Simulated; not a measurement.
# Rh3Pa, r2SCAN: a self-consistent calculation at fixed positions

Program: an electronic-structure code (development build), plane waves with its own PAW datasets. The cell is disordered. It was generated, and needn't be a real material.

## Input

Lengths are in Å, energies in eV and positions fractional. Keys for the starting density, mixing and convergence are left out.

```yaml
crystal:
  lattice:
    - [4.114849, -0.37173, -0.271357]
    - [-0.073739, 3.681421, -0.022666]
    - [0.672239, -0.017154, 4.681354]
  atoms:
    - { symbol: Rh, position: [0.265129, 0.776997, 0.713368], spin: 1.0 }
    - { symbol: Rh, position: [0.939505, 0.774102, 0.218221], spin: 1.0 }
    - { symbol: Rh, position: [0.424272, 0.195534, 0.322689], spin: 1.0 }
    - { symbol: Pa, position: [0.784519, 0.245299, 0.807249] }
kpoints:
  mp_grid: { grid: [5, 5, 4], shift: [0.0, 0.0, 0.5] }
magnetization:
  spin_polarized: true
scf:
  occupations: { method: fermi_dirac }
hamiltonian:
  pseudopotentials: { kind: paw }
  xc: r2scan
basis:
  ecutwfc: 500
```

## Result

- Free energy: -32904.9252 eV per cell, -8226.2313 eV per atom (its zero depends on the PAW datasets)
- Energy extrapolated to zero smearing: -32904.8702 eV per cell
- Valence electrons: 64
- k-points at the start of the run: 50
- Spin: collinear, with every site's spin moment under 0.01 μB

Electrons near each atom are the smooth valence density's integral over a sphere (radii in Å: Rh 1.40, Pa 1.40). The spheres may overlap, only waves up to 11 Å⁻¹ are summed, and the values aren't ionic charges.

| Atom | Electrons |
|---|---|
| Rh 1 | 16.67 |
| Rh 2 | 16.41 |
| Rh 3 | 16.46 |
| Pa 4 | 9.94 |

Long-wave Fourier components of the smooth valence density, as its integral over the cell times exp(-iG·r), in electrons:

| h k l | d, Å | Re | Im |
|---|---|---|---|
| 0 0 1 | 4.715 | -3.59 | -4.88 |
| 1 0 0 | 4.104 | 0.82 | -7.12 |
| 0 1 0 | 3.660 | 8.32 | 6.45 |
| 1 0 1 | 3.219 | 13.0 | 6.30 |
| 1 0 -1 | 2.986 | 1.09 | 8.20 |
| 0 1 -1 | 2.897 | 3.09 | 5.35 |
| 1 -1 0 | 2.892 | -8.00 | -19.0 |
| 0 1 1 | 2.885 | -6.22 | -0.29 |
| 1 1 0 | 2.595 | 3.47 | 12.5 |
| 1 -1 1 | 2.530 | -14.5 | -14.5 |
| 1 -1 -1 | 2.405 | 16.2 | 18.9 |
| 0 0 2 | 2.358 | -22.4 | 1.37 |
| 1 1 1 | 2.318 | 16.7 | 16.7 |
| 1 1 -1 | 2.232 | -13.4 | -16.8 |

This state isn't known to be the ground state.
